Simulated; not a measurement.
# Bi4Cu4, r2SCAN: a self-consistent calculation at fixed positions

Program: an electronic-structure code (development build), plane waves with its own PAW datasets. The cell is a slab in vacuum. It was generated, and needn't be a real material.

## Input

Lengths are in Å, energies in eV and positions fractional. Keys for the starting density, mixing and convergence are left out.

```yaml
crystal:
  lattice:
    - [4.226059, 0.0, 0.0]
    - [-0.017879, 7.84559, 0.0]
    - [0.0, 0.0, 21.11200681]
  atoms:
    - { symbol: Bi, position: [0.494151, 0.161957, 0.53470515] }
    - { symbol: Bi, position: [0.48151, 0.840751, 0.4026145] }
    - { symbol: Cu, position: [0.980238, 0.38145, 0.53077883], spin: 1.0 }
    - { symbol: Cu, position: [0.997496, 0.557921, 0.40737195], spin: 1.0 }
    - { symbol: Bi, position: [0.00368, 0.751189, 0.52925884] }
    - { symbol: Bi, position: [0.989246, 0.240645, 0.40418658] }
    - { symbol: Cu, position: [0.490683, 0.511929, 0.46903535], spin: 1.0 }
    - { symbol: Cu, position: [0.510625, 0.497217, 0.5973855], spin: 1.0 }
kpoints:
  mp_grid: { grid: [4, 3, 1], shift: [0.5, 0.5, 0.0] }
magnetization:
  spin_polarized: true
scf:
  occupations: { method: fermi_dirac }
hamiltonian:
  pseudopotentials: { kind: paw }
  xc: r2scan
efield:
  axis: 3
  dipole_correction: true
  amplitude: 0.025
basis:
  ecutwfc: 500
```

## Result

- Free energy: -76164.5637 eV per cell, -9520.5705 eV per atom (its zero depends on the PAW datasets)
- Energy extrapolated to zero smearing: -76164.5023 eV per cell
- Valence electrons: 136
- k-points at the start of the run: 6
- Spin: collinear, with every site's spin moment under 0.01 μB

Electrons near each atom are the smooth valence density's integral over a sphere (radii in Å: Bi 1.40, Cu 1.40). The spheres may overlap, only waves up to 11 Å⁻¹ are summed, and the values aren't ionic charges.

| Atom | Electrons |
|---|---|
| Bi 1 | 12.75 |
| Bi 2 | 12.69 |
| Cu 3 | 18.49 |
| Cu 4 | 18.47 |
| Bi 5 | 12.71 |
| Bi 6 | 12.76 |
| Cu 7 | 18.43 |
| Cu 8 | 18.13 |

Long-wave Fourier components of the smooth valence density, as the integral over the cell of the density times exp(-iG·r), in electrons:

| h k l | d, Å | Re | Im |
|---|---|---|---|
| 0 0 1 | 21.112 | -122 | -10.5 |
| 0 0 2 | 10.556 | 83.8 | 15.0 |
| 0 1 0 | 7.846 | -51.5 | -4.91 |
| 0 1 1 | 7.354 | 51.5 | 2.24 |
| 0 1 -1 | 7.354 | 40.9 | 8.44 |
| 0 0 3 | 7.037 | -37.4 | -10.9 |
| 0 1 2 | 6.297 | -41.7 | -2.52 |
| 0 1 -2 | 6.297 | -22.9 | -10.3 |
| 0 0 4 | 5.278 | -1.91 | 0.04 |
| 0 1 3 | 5.239 | 26.0 | 6.17 |
| 0 1 -3 | 5.239 | 2.94 | 8.75 |
| 0 1 4 | 4.379 | -9.94 | -11.7 |
| 0 1 -4 | 4.379 | 13.3 | -4.01 |
| 1 0 0 | 4.226 | 0.10 | 1.30 |

This state isn't known to be the ground state.
